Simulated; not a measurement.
# Cr3Ce, PBE with spin-orbit coupling: a self-consistent calculation at fixed positions

Program: an electronic-structure code (development build), plane waves with its own PAW datasets. The cell is a known structure type with other elements put in, at an estimated volume. It was generated, and needn't be a real material.

## Input

Lengths are in Å, energies in eV and positions fractional. Keys for the starting density, mixing and convergence are left out.

```yaml
crystal:
  lattice:
    - [0.0, 3.51613214, 3.51613214]
    - [3.51613214, 0.0, 3.51613214]
    - [3.51613214, 3.51613214, 0.0]
  atoms:
    - { symbol: Cr, position: [0.25, 0.25, 0.25], spin: 3, spin_axis: [0.70711, 0.70711, 0.0] }
    - { symbol: Cr, position: [0.75, 0.75, 0.75], spin: -3, spin_axis: [0.70711, 0.70711, 0.0] }
    - { symbol: Cr, position: [0.5, 0.5, 0.5], spin: 3, spin_axis: [0.70711, 0.70711, 0.0] }
    - { symbol: Ce, position: [0.0, 0.0, 0.0], spin: -1, spin_axis: [0.70711, 0.70711, 0.0] }
kpoints:
  mp_grid: { grid: [5, 5, 5], shift: [0.0, 0.0, 0.0] }
magnetization:
  noncollinear: true
  spin_orbit: true
scf:
  occupations: { method: cold, width: 0.2539 }
hamiltonian:
  pseudopotentials: { kind: paw_fr }
  xc: pbe
basis:
  ecutwfc: 420
```

## Result

- Free energy: -16712.0016 eV per cell, -4178.0004 eV per atom (its zero depends on the PAW datasets)
- Energy extrapolated to zero smearing: -16712.0015 eV per cell
- Valence electrons: 54
- k-points at the start of the run: 45
- Spin: spinor wavefunctions
- Total spin moment of the cell: about (2.9, 2.9, 0.0) μB

Electrons near each atom are the smooth valence density's integral over a sphere (radii in Å: Cr 1.40, Ce 1.40). The spheres may overlap, only waves up to 11 Å⁻¹ are summed, and the values aren't ionic charges. The spin moments are the program's own, under a smooth weight round each atom that overlaps its neighbours', so an atom can show some of a neighbour's spin and they needn't add up to the total.

| Atom | Electrons | Spin moment (x, y, z), μB |
|---|---|---|
| Cr 1 | 12.97 | 2.31, 2.31, 0.00 |
| Cr 2 | 12.96 | -2.14, -2.14, 0.00 |
| Cr 3 | 12.88 | 2.32, 2.32, 0.00 |
| Ce 4 | 9.40 | -0.04, -0.04, 0.00 |

Long-wave Fourier components of the smooth valence density, as its integral over the cell times exp(-iG·r), in electrons:

| h k l | d, Å | Re | Im |
|---|---|---|---|
| 0 1 0 | 4.060 | -4.18 | 0.01 |
| 1 0 0 | 4.060 | -4.18 | 0.01 |
| 0 0 1 | 4.060 | -4.18 | 0.01 |
| 1 1 1 | 4.060 | -4.18 | -0.01 |
| 0 1 1 | 3.516 | -4.52 | 0.00 |
| 1 0 1 | 3.516 | -4.52 | 0.00 |
| 1 1 0 | 3.516 | -4.52 | 0.00 |
| 0 1 -1 | 2.486 | 27.4 | 0.00 |
| 1 0 -1 | 2.486 | 27.4 | 0.00 |
| 1 -1 0 | 2.486 | 27.4 | 0.00 |
| 1 2 1 | 2.486 | 27.4 | 0.00 |
| 2 1 1 | 2.486 | 27.4 | 0.00 |
| 1 1 2 | 2.486 | 27.4 | 0.00 |
| 0 1 2 | 2.120 | -5.13 | 0.06 |

A later search on this cell and these settings reached a state 72 meV per atom lower, so the state above isn't the ground state. An open f shell has many self-consistent states, and a run often ends in a higher one.
